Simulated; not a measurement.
# RhSi2H6, r2SCAN: a self-consistent calculation at fixed positions

Program: an electronic-structure code (development build), plane waves with its own PAW datasets. The cell is a known structure type with other elements put in, at an estimated volume. It was generated, and needn't be a real material.

## Input

Lengths are in Å, energies in eV and positions fractional. Keys for the starting density, mixing and convergence are left out.

```yaml
crystal:
  lattice:
    - [0.0, 3.396009, 3.396009]
    - [3.396009, 0.0, 3.396009]
    - [3.396009, 3.396009, 0.0]
  atoms:
    - { symbol: Rh, position: [0.0, 0.0, 0.0] }
    - { symbol: Si, position: [0.25, 0.25, 0.25] }
    - { symbol: Si, position: [0.75, 0.75, 0.75] }
    - { symbol: H, position: [0.777, 0.223, 0.223] }
    - { symbol: H, position: [0.223, 0.777, 0.223] }
    - { symbol: H, position: [0.223, 0.777, 0.777] }
    - { symbol: H, position: [0.777, 0.223, 0.777] }
    - { symbol: H, position: [0.223, 0.223, 0.777] }
    - { symbol: H, position: [0.777, 0.777, 0.223] }
kpoints:
  mp_grid: { grid: [5, 5, 5], shift: [0.0, 0.0, 0.0] }
magnetization:
  spin_polarized: false
scf:
  occupations: { method: tetrahedron }
  lower_state_search: "off"
hamiltonian:
  pseudopotentials: { kind: paw }
  xc: r2scan
basis:
  ecutwfc: 500
```

## Result

- Free energy: -7781.8123 eV per cell, -864.6458 eV per atom (its zero depends on the PAW datasets)
- Valence electrons: 31
- k-points at the start of the run: 10
- Spin: not polarised

Electrons near each atom are the smooth valence density's integral over a sphere (radii in Å: Rh 1.40, Si 1.40, H 0.66). The spheres may overlap, only waves up to 11 Å⁻¹ are summed, and the values aren't ionic charges.

| Atom | Electrons |
|---|---|
| Rh 1 | 17.63 |
| Si 2 | 2.76 |
| Si 3 | 2.76 |
| H 4 | 0.74 |
| H 5 | 0.74 |
| H 6 | 0.74 |
| H 7 | 0.74 |
| H 8 | 0.74 |
| H 9 | 0.74 |

Long-wave Fourier components of the smooth valence density, as its integral over the cell times exp(-iG·r), in electrons:

| h k l | d, Å | Re | Im |
|---|---|---|---|
| 0 0 1 | 3.921 | 13.6 | 0.00 |
| 0 1 0 | 3.921 | 13.6 | 0.00 |
| 1 0 0 | 3.921 | 13.6 | 0.00 |
| 1 1 1 | 3.921 | 13.6 | 0.00 |
| 0 1 1 | 3.396 | 10.7 | 0.00 |
| 1 0 1 | 3.396 | 10.7 | 0.00 |
| 1 1 0 | 3.396 | 10.7 | 0.00 |
| 0 1 -1 | 2.401 | 8.33 | 0.00 |
| 1 0 -1 | 2.401 | 8.33 | 0.00 |
| 1 1 2 | 2.401 | 8.33 | 0.00 |
| 1 2 1 | 2.401 | 8.33 | 0.00 |
| 1 -1 0 | 2.401 | 8.33 | 0.00 |
| 2 1 1 | 2.401 | 8.33 | 0.00 |
| 0 1 2 | 2.048 | 6.66 | 0.00 |

This state isn't known to be the ground state.
